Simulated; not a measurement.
# O8Tl4As2Li2, r2SCAN: a self-consistent calculation at fixed positions

Program: an electronic-structure code (development build), plane waves with its own PAW datasets. The cell is a known structure type with other elements put in, then strained and with its atoms displaced. It was generated, and needn't be a real material.

## Input

Lengths are in Å, energies in eV and positions fractional. Keys for the starting density, mixing and convergence are left out.

```yaml
crystal:
  lattice:
    - [5.336119, 0.147927, 0.011103]
    - [2.516338, -5.56294, 0.000622]
    - [-0.01526, -0.006606, -7.719983]
  atoms:
    - { symbol: O, position: [0.37952, 0.270732, 0.359272] }
    - { symbol: O, position: [0.633663, 0.73859, 0.87242] }
    - { symbol: Tl, position: [0.391433, 0.20576, 0.000187] }
    - { symbol: Tl, position: [0.60767, 0.774602, 0.493679] }
    - { symbol: O, position: [0.170926, 0.668418, 0.515316] }
    - { symbol: O, position: [0.834952, 0.342637, 0.010036] }
    - { symbol: As, position: [0.319784, 0.39994, 0.550998] }
    - { symbol: As, position: [0.707541, 0.607237, 0.047635] }
    - { symbol: Li, position: [0.806354, 0.41867, 0.766375] }
    - { symbol: Li, position: [0.225169, 0.594658, 0.256839] }
    - { symbol: O, position: [0.114442, 0.325386, 0.652394] }
    - { symbol: O, position: [0.868556, 0.706324, 0.1509] }
    - { symbol: O, position: [0.575888, 0.307544, 0.651149] }
    - { symbol: O, position: [0.411184, 0.686804, 0.150747] }
    - { symbol: Tl, position: [0.93619, 0.129624, 0.348731] }
    - { symbol: Tl, position: [0.052007, 0.886681, 0.858842] }
kpoints:
  mp_grid: { grid: [4, 3, 3], shift: [0.0, 0.0, 0.0] }
magnetization:
  spin_polarized: false
scf:
  occupations: { method: fermi_dirac }
  lower_state_search: "off"
hamiltonian:
  pseudopotentials: { kind: paw }
  xc: r2scan
basis:
  ecutwfc: 500
```

## Result

- Free energy: -60518.0953 eV per cell, -3782.3810 eV per atom (its zero depends on the PAW datasets)
- Energy extrapolated to zero smearing: -60518.0953 eV per cell
- Valence electrons: 136
- k-points at the start of the run: 19
- Spin: not polarised

Electrons near each atom are the smooth valence density's integral over a sphere (radii in Å: O 0.95, Tl 1.40, As 1.40, Li 1.40). The spheres may overlap, only waves up to 11 Å⁻¹ are summed, and the values aren't ionic charges.

| Atom | Electrons |
|---|---|
| O 1 | 5.86 |
| O 2 | 6.02 |
| Tl 3 | 11.17 |
| Tl 4 | 11.17 |
| O 5 | 6.01 |
| O 6 | 6.06 |
| As 7 | 19.37 |
| As 8 | 19.59 |
| Li 9 | 4.46 |
| Li 10 | 5.00 |
| O 11 | 6.01 |
| O 12 | 6.18 |
| O 13 | 6.15 |
| O 14 | 5.90 |
| Tl 15 | 11.16 |
| Tl 16 | 11.16 |

Long-wave Fourier components of the smooth valence density, as its integral over the cell times exp(-iG·r), in electrons:

| h k l | d, Å | Re | Im |
|---|---|---|---|
| 0 0 1 | 7.720 | 1.25 | -0.75 |
| 0 1 0 | 5.630 | -20.2 | 0.72 |
| 1 0 0 | 4.923 | -8.17 | 1.45 |
| 1 1 0 | 4.719 | -6.12 | 0.51 |
| 0 1 1 | 4.553 | 6.72 | 12.1 |
| 0 1 -1 | 4.546 | -2.03 | 13.4 |
| 1 0 -1 | 4.159 | -2.03 | 20.5 |
| 1 0 1 | 4.143 | 6.87 | 21.7 |
| 1 1 -1 | 4.032 | 1.40 | -20.9 |
| 1 1 1 | 4.021 | -7.88 | -22.0 |
| 0 0 2 | 3.860 | 28.8 | -6.20 |
| 0 1 2 | 3.186 | -11.6 | 27.9 |
| 0 1 -2 | 3.181 | -12.3 | -23.6 |
| 1 -1 0 | 3.151 | 27.2 | -0.45 |

This state isn't known to be the ground state.
